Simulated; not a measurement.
# NdMgGe3, r2SCAN: a self-consistent calculation at fixed positions

Program: an electronic-structure code (development build), plane waves with its own PAW datasets. The cell is a known structure type with other elements put in, then strained and with its atoms displaced. It was generated, and needn't be a real material.

## Input

Lengths are in Å, energies in eV and positions fractional. Keys for the starting density, mixing and convergence are left out.

```yaml
crystal:
  lattice:
    - [0.004913, 4.271235, -0.059981]
    - [4.384852, 0.004913, -0.007136]
    - [2.203032, 2.206577, -5.003544]
  atoms:
    - { symbol: Nd, position: [0.021163, 0.992467, 0.002214] }
    - { symbol: Mg, position: [0.680504, 0.662262, 0.691538] }
    - { symbol: Ge, position: [0.432232, 0.39397, 0.128054] }
    - { symbol: Ge, position: [0.792758, 0.252654, 0.477718] }
    - { symbol: Ge, position: [0.260641, 0.772784, 0.474364] }
kpoints:
  mp_grid: { grid: [5, 5, 4], shift: [0.5, 0.0, 0.0] }
magnetization:
  spin_polarized: true
scf:
  occupations: { method: fermi_dirac }
hamiltonian:
  pseudopotentials: { kind: paw }
  xc: r2scan
basis:
  ecutwfc: 500
```

## Result

- Free energy: -22179.9273 eV per cell, -4435.9855 eV per atom (its zero depends on the PAW datasets)
- Energy extrapolated to zero smearing: -22179.8713 eV per cell
- Valence electrons: 66
- k-points at the start of the run: 51
- Spin: collinear
- Total spin moment of the cell: about 3.7 μB

Electrons near each atom are the smooth valence density's integral over a sphere (radii in Å: Nd 1.40, Mg 1.40, Ge 1.40). The spheres may overlap, only waves up to 11 Å⁻¹ are summed, and the values aren't ionic charges. The spin moments are the program's own, from other spheres that don't overlap.

| Atom | Electrons | Spin moment, μB |
|---|---|---|
| Nd 1 | 11.64 | 3.37 |
| Mg 2 | 9.84 | 0.00 |
| Ge 3 | 13.21 | 0.01 |
| Ge 4 | 13.08 | 0.00 |
| Ge 5 | 13.13 | 0.00 |

Long-wave Fourier components of the smooth valence density, as its integral over the cell times exp(-iG·r), in electrons:

| h k l | d, Å | Re | Im |
|---|---|---|---|
| 0 0 1 | 4.968 | -8.20 | -4.42 |
| 0 1 1 | 4.016 | -8.27 | -4.69 |
| 0 1 0 | 4.007 | -2.76 | 0.30 |
| 1 0 1 | 3.963 | -9.72 | -2.92 |
| 1 0 0 | 3.884 | -2.69 | 1.18 |
| 1 1 1 | 3.062 | 3.58 | 2.48 |
| 1 -1 0 | 3.056 | 3.97 | -2.68 |
| 1 0 2 | 2.653 | 10.4 | 5.08 |
| 0 1 2 | 2.647 | 7.39 | 5.59 |
| 0 1 -1 | 2.639 | 9.83 | -7.14 |
| 1 1 2 | 2.633 | 30.0 | 2.54 |
| 1 -1 1 | 2.624 | 25.8 | -1.21 |
| 1 0 -1 | 2.583 | 7.37 | -8.06 |
| 1 -1 -1 | 2.583 | 26.6 | -6.12 |

This state isn't known to be the ground state. An open f shell has many self-consistent states, and a run often ends in a higher one.
